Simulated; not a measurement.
# Se2Ga2Hf2, a composed functional: a self-consistent calculation at fixed positions

Program: an electronic-structure code (development build), plane waves with its own PAW datasets. The cell is a known structure type with other elements put in, at an estimated volume. It was generated, and needn't be a real material.

## Input

Lengths are in Å, energies in eV and positions fractional. Keys for the starting density, mixing and convergence are left out.

```yaml
crystal:
  lattice:
    - [3.701644, 0.0, 0.0]
    - [0.0, 3.701644, 0.0]
    - [0.0, 0.0, 8.225875]
  atoms:
    - { symbol: Se, position: [0.0, 0.5, 0.618] }
    - { symbol: Se, position: [0.5, 0.0, 0.382] }
    - { symbol: Ga, position: [0.0, 0.0, 0.0] }
    - { symbol: Ga, position: [0.5, 0.5, 0.0] }
    - { symbol: Hf, position: [0.0, 0.5, 0.267] }
    - { symbol: Hf, position: [0.5, 0.0, 0.733] }
kpoints:
  mp_grid: { grid: [5, 5, 3], shift: [0.0, 0.0, 0.0] }
magnetization:
  spin_polarized: false
scf:
  occupations: { method: gaussian, width: 0.0237 }
  lower_state_search: "off"
hamiltonian:
  pseudopotentials: { kind: paw }
  xc: { exchange: rpbe, correlation: lyp }
basis:
  ecutwfc: 420
```

## Result

- Free energy: -49975.3282 eV per cell, -8329.2214 eV per atom (its zero depends on the PAW datasets)
- Energy extrapolated to zero smearing: -49975.3279 eV per cell
- Valence electrons: 110
- k-points at the start of the run: 12
- Spin: not polarised

Electrons near each atom are the smooth valence density's integral over a sphere (radii in Å: Se 1.40, Ga 1.40, Hf 1.40). The spheres may overlap, only waves up to 11 Å⁻¹ are summed, and the values aren't ionic charges.

| Atom | Electrons |
|---|---|
| Se 1 | 15.27 |
| Se 2 | 15.27 |
| Ga 3 | 12.36 |
| Ga 4 | 12.36 |
| Hf 5 | 23.90 |
| Hf 6 | 23.90 |

Long-wave Fourier components of the smooth valence density, as its integral over the cell times exp(-iG·r), in electrons:

| h k l | d, Å | Re | Im |
|---|---|---|---|
| 0 0 1 | 8.226 | -2.85 | 0.00 |
| 0 0 2 | 4.113 | -16.8 | 0.00 |
| 0 1 1 | 3.376 | 0.00 | 21.3 |
| 0 1 -1 | 3.376 | 0.00 | -21.3 |
| 1 0 1 | 3.376 | 0.00 | -21.3 |
| 1 0 -1 | 3.376 | 0.00 | 21.3 |
| 0 1 2 | 2.751 | 0.00 | 13.6 |
| 0 1 -2 | 2.751 | 0.00 | -13.6 |
| 1 0 2 | 2.751 | 0.00 | -13.6 |
| 1 0 -2 | 2.751 | 0.00 | 13.6 |
| 0 0 3 | 2.742 | 39.8 | 0.00 |
| 1 1 0 | 2.618 | -34.5 | 0.00 |
| 1 -1 0 | 2.618 | -34.5 | 0.00 |
| 1 1 1 | 2.494 | 33.7 | 0.00 |

This state isn't known to be the ground state.
